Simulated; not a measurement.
# Ir4P2, a composed functional: a self-consistent calculation at fixed positions

Program: an electronic-structure code (development build), plane waves with its own PAW datasets. The cell is strained, with displaced atoms. It was generated, and needn't be a real material.

## Input

Lengths are in Å, energies in eV and positions fractional. Keys for the starting density, mixing and convergence are left out.

```yaml
crystal:
  lattice:
    - [-2.745386, -0.011263, 2.689964]
    - [2.74216, -0.019012, 2.686739]
    - [-0.007749, 5.469024, -0.030276]
  atoms:
    - { symbol: Ir, position: [0.011333, 0.5066, 0.25896] }
    - { symbol: Ir, position: [0.551807, 0.979145, 0.754041] }
    - { symbol: Ir, position: [0.011636, 0.534684, 0.767268] }
    - { symbol: Ir, position: [0.492327, 0.037853, 0.269189] }
    - { symbol: P, position: [0.96798, 0.037744, 0.99732] }
    - { symbol: P, position: [0.551877, 0.484042, 0.511726] }
kpoints:
  mp_grid: { grid: [5, 5, 4], shift: [0.5, 0.5, 0.0] }
magnetization:
  spin_polarized: false
scf:
  occupations: { method: gaussian, width: 0.0268 }
  lower_state_search: "off"
hamiltonian:
  pseudopotentials: { kind: paw }
  xc: { exchange: r2scan, correlation: pbesol }
basis:
  ecutwfc: 500
```

## Result

- Free energy: -49371.5399 eV per cell, -8228.5900 eV per atom (its zero depends on the PAW datasets)
- Energy extrapolated to zero smearing: -49371.5394 eV per cell
- Valence electrons: 78
- k-points at the start of the run: 51
- Spin: not polarised

Electrons near each atom are the smooth valence density's integral over a sphere (radii in Å: Ir 1.40, P 1.39). The spheres may overlap, only waves up to 11 Å⁻¹ are summed, and the values aren't ionic charges.

| Atom | Electrons |
|---|---|
| Ir 1 | 16.56 |
| Ir 2 | 16.77 |
| Ir 3 | 16.68 |
| Ir 4 | 16.58 |
| P 5 | 6.34 |
| P 6 | 6.32 |

Long-wave Fourier components of the smooth valence density, as its integral over the cell times exp(-iG·r), in electrons:

| h k l | d, Å | Re | Im |
|---|---|---|---|
| 0 0 1 | 5.469 | -0.61 | 0.34 |
| 1 0 0 | 3.843 | 0.69 | 3.01 |
| 0 1 0 | 3.838 | -0.22 | 0.93 |
| 0 1 -1 | 3.156 | 8.01 | -0.17 |
| 1 0 -1 | 3.153 | 9.20 | -0.45 |
| 1 0 1 | 3.135 | 1.34 | 0.21 |
| 0 1 1 | 3.127 | -3.35 | 0.76 |
| 1 -1 0 | 2.744 | -32.4 | 0.42 |
| 0 0 2 | 2.734 | -32.9 | 5.50 |
| 1 1 0 | 2.688 | -32.2 | 6.63 |
| 1 -1 1 | 2.455 | -4.05 | 1.73 |
| 1 -1 -1 | 2.450 | 4.68 | 0.43 |
| 1 1 -1 | 2.423 | 1.78 | -0.09 |
| 1 1 1 | 2.402 | -1.00 | 0.57 |

This state isn't known to be the ground state.
